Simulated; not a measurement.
# Gd2Ir4, PBE: a self-consistent calculation at fixed positions

Program: an electronic-structure code (development build), plane waves with its own PAW datasets. The cell is disordered. It was generated, and needn't be a real material.

## Input

Lengths are in Å, energies in eV and positions fractional. Keys for the starting density, mixing and convergence are left out.

```yaml
crystal:
  lattice:
    - [4.09931, -0.977135, -0.628114]
    - [0.304344, 4.382587, -0.039258]
    - [-0.080745, -0.043624, 6.344155]
  atoms:
    - { symbol: Gd, position: [0.168349, 0.70251, 0.345697] }
    - { symbol: Gd, position: [0.824073, 0.146839, 0.046744] }
    - { symbol: Ir, position: [0.226628, 0.838396, 0.85304] }
    - { symbol: Ir, position: [0.58083, 0.26382, 0.414084] }
    - { symbol: Ir, position: [0.660105, 0.626292, 0.722485] }
    - { symbol: Ir, position: [0.083694, 0.311566, 0.680484] }
kpoints:
  mp_grid: { grid: [4, 4, 3], shift: [0.5, 0.0, 0.5] }
magnetization:
  spin_polarized: false
scf:
  occupations: { method: fermi_dirac }
  lower_state_search: "off"
hamiltonian:
  pseudopotentials: { kind: paw }
  xc: pbe
basis:
  ecutwfc: 420
```

## Result

- Free energy: -66391.3410 eV per cell, -11065.2235 eV per atom (its zero depends on the PAW datasets)
- Energy extrapolated to zero smearing: -66390.6145 eV per cell
- Valence electrons: 104
- k-points at the start of the run: 24
- Spin: not polarised

Electrons near each atom are the smooth valence density's integral over a sphere (radii in Å: Gd 1.40, Ir 1.40). The spheres may overlap, only waves up to 11 Å⁻¹ are summed, and the values aren't ionic charges.

| Atom | Electrons |
|---|---|
| Gd 1 | 16.09 |
| Gd 2 | 16.15 |
| Ir 3 | 16.39 |
| Ir 4 | 16.18 |
| Ir 5 | 16.42 |
| Ir 6 | 16.39 |

Long-wave Fourier components of the smooth valence density, as its integral over the cell times exp(-iG·r), in electrons:

| h k l | d, Å | Re | Im |
|---|---|---|---|
| 0 0 1 | 6.259 | -6.57 | 15.1 |
| 0 1 0 | 4.332 | -4.09 | -2.63 |
| 1 0 0 | 4.149 | 7.19 | -1.72 |
| 1 0 -1 | 3.751 | 6.49 | 2.23 |
| 0 1 -1 | 3.636 | 22.5 | 8.96 |
| 0 1 1 | 3.492 | 11.1 | -2.50 |
| 1 -1 0 | 3.280 | -16.7 | -0.67 |
| 1 0 1 | 3.225 | 9.54 | 7.81 |
| 0 0 2 | 3.130 | -9.06 | 12.0 |
| 1 -1 -1 | 3.027 | 3.65 | -6.35 |
| 1 -1 1 | 2.797 | -6.89 | 25.3 |
| 1 1 0 | 2.776 | 20.7 | -1.72 |
| 1 0 -2 | 2.721 | -18.9 | 18.2 |
| 1 1 -1 | 2.676 | -16.7 | 5.64 |

This state isn't known to be the ground state.
